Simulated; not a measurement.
# Ba6Zn3, a composed functional: a self-consistent calculation at fixed positions

Program: an electronic-structure code (development build), plane waves with its own PAW datasets. The system is an isolated atom, molecule or cluster in a periodic box.

## Input

Lengths are in Å, energies in eV and positions fractional. Keys for the starting density, mixing and convergence are left out.

```yaml
crystal:
  lattice:
    - [19.328834, 0.0, 0.0]
    - [0.0, 19.328834, 0.0]
    - [0.0, 0.0, 19.328834]
  atoms:
    - { symbol: Ba, position: [0.5, 0.5, 0.5] }
    - { symbol: Zn, position: [0.395132485, 0.592435761, 0.580231854] }
    - { symbol: Ba, position: [0.629839851, 0.5, 0.339536293] }
    - { symbol: Zn, position: [0.395132485, 0.592435761, 0.419768146] }
    - { symbol: Ba, position: [0.629839851, 0.5, 0.660463707] }
    - { symbol: Ba, position: [0.5, 0.684871521, 0.339536293] }
    - { symbol: Ba, position: [0.629839851, 0.684871521, 0.5] }
    - { symbol: Ba, position: [0.290264971, 0.5, 0.339536293] }
    - { symbol: Zn, position: [0.734707366, 0.592435761, 0.419768146] }
kpoints:
  mp_grid: { grid: [1, 1, 1], shift: [0.0, 0.0, 0.0] }
magnetization:
  spin_polarized: false
scf:
  occupations: { method: fermi_dirac }
  lower_state_search: "off"
hamiltonian:
  pseudopotentials: { kind: paw }
  xc: { exchange: { rpbe: 0.44, pbe: 0.56 }, correlation: vwn5 }
basis:
  ecutwfc: 420
```

## Result

- Free energy: -46172.3974 eV per cell, -5130.2664 eV per atom (its zero depends on the PAW datasets)
- Energy extrapolated to zero smearing: -46172.1074 eV per cell
- Valence electrons: 96
- k-points at the start of the run: 1
- Spin: not polarised

Electrons near each atom are the smooth valence density's integral over a sphere (radii in Å: Ba 1.40, Zn 1.40). The spheres may overlap, only waves up to 11 Å⁻¹ are summed, and the values aren't ionic charges.

| Atom | Electrons |
|---|---|
| Ba 1 | 7.39 |
| Zn 2 | 10.91 |
| Ba 3 | 7.33 |
| Zn 4 | 11.10 |
| Ba 5 | 7.27 |
| Ba 6 | 7.34 |
| Ba 7 | 7.34 |
| Ba 8 | 7.29 |
| Zn 9 | 10.99 |

Long-wave Fourier components of the smooth valence density, as its integral over the cell times exp(-iG·r), in electrons:

| h k l | d, Å | Re | Im |
|---|---|---|---|
| 0 0 1 | 19.329 | -71.2 | -22.0 |
| 0 1 0 | 19.329 | -76.2 | 37.4 |
| 1 0 0 | 19.329 | -61.5 | 8.95 |
| 0 1 1 | 13.668 | 66.3 | -14.4 |
| 0 1 -1 | 13.668 | 45.6 | -46.0 |
| 1 0 1 | 13.668 | 44.3 | 3.51 |
| 1 0 -1 | 13.668 | 48.0 | -17.3 |
| 1 1 0 | 13.668 | 42.6 | -30.3 |
| 1 -1 0 | 13.668 | 52.0 | 20.3 |
| 1 1 1 | 11.159 | -35.6 | 20.3 |
| 1 1 -1 | 11.159 | -26.3 | 25.0 |
| 1 -1 1 | 11.159 | -30.5 | -25.1 |
| 1 -1 -1 | 11.159 | -50.2 | -7.81 |
| 0 0 2 | 9.664 | 21.2 | 25.7 |

This state isn't known to be the ground state.
